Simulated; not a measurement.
# Sr2O3Ti, a composed functional: a self-consistent calculation at fixed positions

Program: an electronic-structure code (development build), plane waves with its own PAW datasets. The cell is a known structure type with other elements put in, at an estimated volume. It was generated, and needn't be a real material.

## Input

Lengths are in Å, energies in eV and positions fractional. Keys for the starting density, mixing and convergence are left out.

```yaml
crystal:
  lattice:
    - [2.487537, 2.54859, 0.0]
    - [2.487537, -2.54859, 0.0]
    - [1.574273, 0.0, -11.131078]
  atoms:
    - { symbol: Sr, position: [0.433, 0.433, 0.728] }
    - { symbol: Sr, position: [0.567, 0.567, 0.272] }
    - { symbol: O, position: [0.0, 0.0, 0.657] }
    - { symbol: O, position: [0.0, 0.0, 0.343] }
    - { symbol: Ti, position: [0.0, 0.0, 0.5], spin: 1.0 }
    - { symbol: O, position: [0.5, 0.5, 0.5] }
kpoints:
  mp_grid: { grid: [5, 5, 2], shift: [0, 0, 0] }
magnetization:
  spin_polarized: true
scf:
  occupations: { method: fermi_dirac }
hamiltonian:
  pseudopotentials: { kind: paw }
  xc: { exchange: pbesol, correlation: pbesol, exx: { coeff: 0.198 } }
basis:
  ecutwfc: 420
```

## Result

- Free energy: -11184.1439 eV per cell, -1864.0240 eV per atom (its zero depends on the PAW datasets)
- Energy extrapolated to zero smearing: -11184.1337 eV per cell
- Valence electrons: 50
- k-points at the start of the run: 18
- Spin: collinear
- Total spin moment of the cell: about 1.1 μB

Electrons near each atom are the smooth valence density's integral over a sphere (radii in Å: Sr 1.40, O 0.95, Ti 1.40). The spheres may overlap, only waves up to 11 Å⁻¹ are summed, and the values aren't ionic charges. The spin moments are the program's own, from other spheres that don't overlap.

| Atom | Electrons | Spin moment, μB |
|---|---|---|
| Sr 1 | 8.05 | 0.00 |
| Sr 2 | 8.05 | 0.00 |
| O 3 | 5.78 | -0.02 |
| O 4 | 5.78 | -0.02 |
| Ti 5 | 11.79 | 0.60 |
| O 6 | 5.57 | 0.02 |

Long-wave Fourier components of the smooth valence density, as its integral over the cell times exp(-iG·r), in electrons:

| h k l | d, Å | Re | Im |
|---|---|---|---|
| 0 0 1 | 11.131 | -26.4 | 0.00 |
| 0 0 2 | 5.566 | -2.99 | 0.00 |
| 0 0 3 | 3.710 | 1.61 | 0.00 |
| 0 1 0 | 3.542 | 3.09 | 0.00 |
| 1 0 0 | 3.542 | 3.09 | 0.00 |
| 0 1 1 | 3.478 | -2.72 | 0.00 |
| 1 0 1 | 3.478 | -2.72 | 0.00 |
| 0 1 -1 | 3.281 | -11.0 | 0.00 |
| 1 0 -1 | 3.281 | -11.0 | 0.00 |
| 0 1 2 | 3.135 | 6.48 | 0.00 |
| 1 0 2 | 3.135 | 6.48 | 0.00 |
| 0 1 -2 | 2.861 | 7.78 | 0.00 |
| 1 0 -2 | 2.861 | 7.78 | 0.00 |
| 0 0 4 | 2.783 | 12.4 | 0.00 |

This state isn't known to be the ground state.
